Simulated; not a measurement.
# Li2Ta2O6, PBE: a self-consistent calculation at fixed positions

Program: an electronic-structure code (development build), plane waves with its own PAW datasets. The cell is a slab in vacuum. It was generated, and needn't be a real material.

## Input

Lengths are in Å, energies in eV and positions fractional. Keys for the starting density, mixing and convergence are left out.

```yaml
crystal:
  lattice:
    - [5.070123, 0.0, 0.0]
    - [-2.514435, 4.809316, 0.0]
    - [0.0, 0.0, 12.399202]
  atoms:
    - { symbol: Li, position: [0.520333, 0.632429, 0.261789] }
    - { symbol: Li, position: [0.83147, 0.27751, 0.075772] }
    - { symbol: Ta, position: [0.136269, 0.861401, 0.151973] }
    - { symbol: Ta, position: [0.811397, 0.188063, 0.317444] }
    - { symbol: O, position: [0.560591, 0.06704, 0.175211] }
    - { symbol: O, position: [0.151908, 0.134762, 0.062767] }
    - { symbol: O, position: [0.032668, 0.998743, 0.264912] }
    - { symbol: O, position: [0.065187, 0.525831, 0.243859] }
    - { symbol: O, position: [0.711743, 0.627883, 0.107353] }
    - { symbol: O, position: [0.23033, 0.689247, 0.020457] }
kpoints:
  mp_grid: { grid: [4, 4, 1], shift: [0.0, 0.5, 0.0] }
magnetization:
  spin_polarized: false
scf:
  occupations: { method: fermi_dirac }
  lower_state_search: "off"
hamiltonian:
  pseudopotentials: { kind: paw }
  xc: pbe
basis:
  ecutwfc: 420
```

## Result

- Free energy: -23675.4767 eV per cell, -2367.5477 eV per atom (its zero depends on the PAW datasets)
- Energy extrapolated to zero smearing: -23675.3273 eV per cell
- Valence electrons: 68
- k-points at the start of the run: 8
- Spin: not polarised

Electrons near each atom are the smooth valence density's integral over a sphere (radii in Å: Li 1.40, Ta 1.40, O 0.95). The spheres may overlap, only waves up to 11 Å⁻¹ are summed, and the values aren't ionic charges.

| Atom | Electrons |
|---|---|
| Li 1 | 2.74 |
| Li 2 | 3.22 |
| Ta 3 | 12.65 |
| Ta 4 | 11.31 |
| O 5 | 5.72 |
| O 6 | 5.62 |
| O 7 | 5.87 |
| O 8 | 5.74 |
| O 9 | 5.52 |
| O 10 | 5.40 |

Long-wave Fourier components of the smooth valence density, as its integral over the cell times exp(-iG·r), in electrons:

| h k l | d, Å | Re | Im |
|---|---|---|---|
| 0 0 1 | 12.399 | 23.0 | -49.0 |
| 0 0 2 | 6.200 | -15.2 | -18.9 |
| 0 1 0 | 4.809 | 10.5 | 1.62 |
| 1 0 0 | 4.493 | 15.9 | -2.01 |
| 0 1 1 | 4.484 | 0.66 | -0.76 |
| 0 1 -1 | 4.484 | 2.43 | 18.1 |
| 1 -1 0 | 4.477 | -8.59 | -2.48 |
| 1 0 1 | 4.224 | 5.62 | -21.8 |
| 1 0 -1 | 4.224 | 0.40 | 2.42 |
| 1 -1 1 | 4.211 | -1.17 | -1.55 |
| 1 -1 -1 | 4.211 | 1.86 | -14.5 |
| 0 0 3 | 4.133 | 0.66 | -0.25 |
| 0 1 2 | 3.800 | 4.28 | -0.08 |
| 0 1 -2 | 3.800 | -15.4 | 6.59 |

This state isn't known to be the ground state.
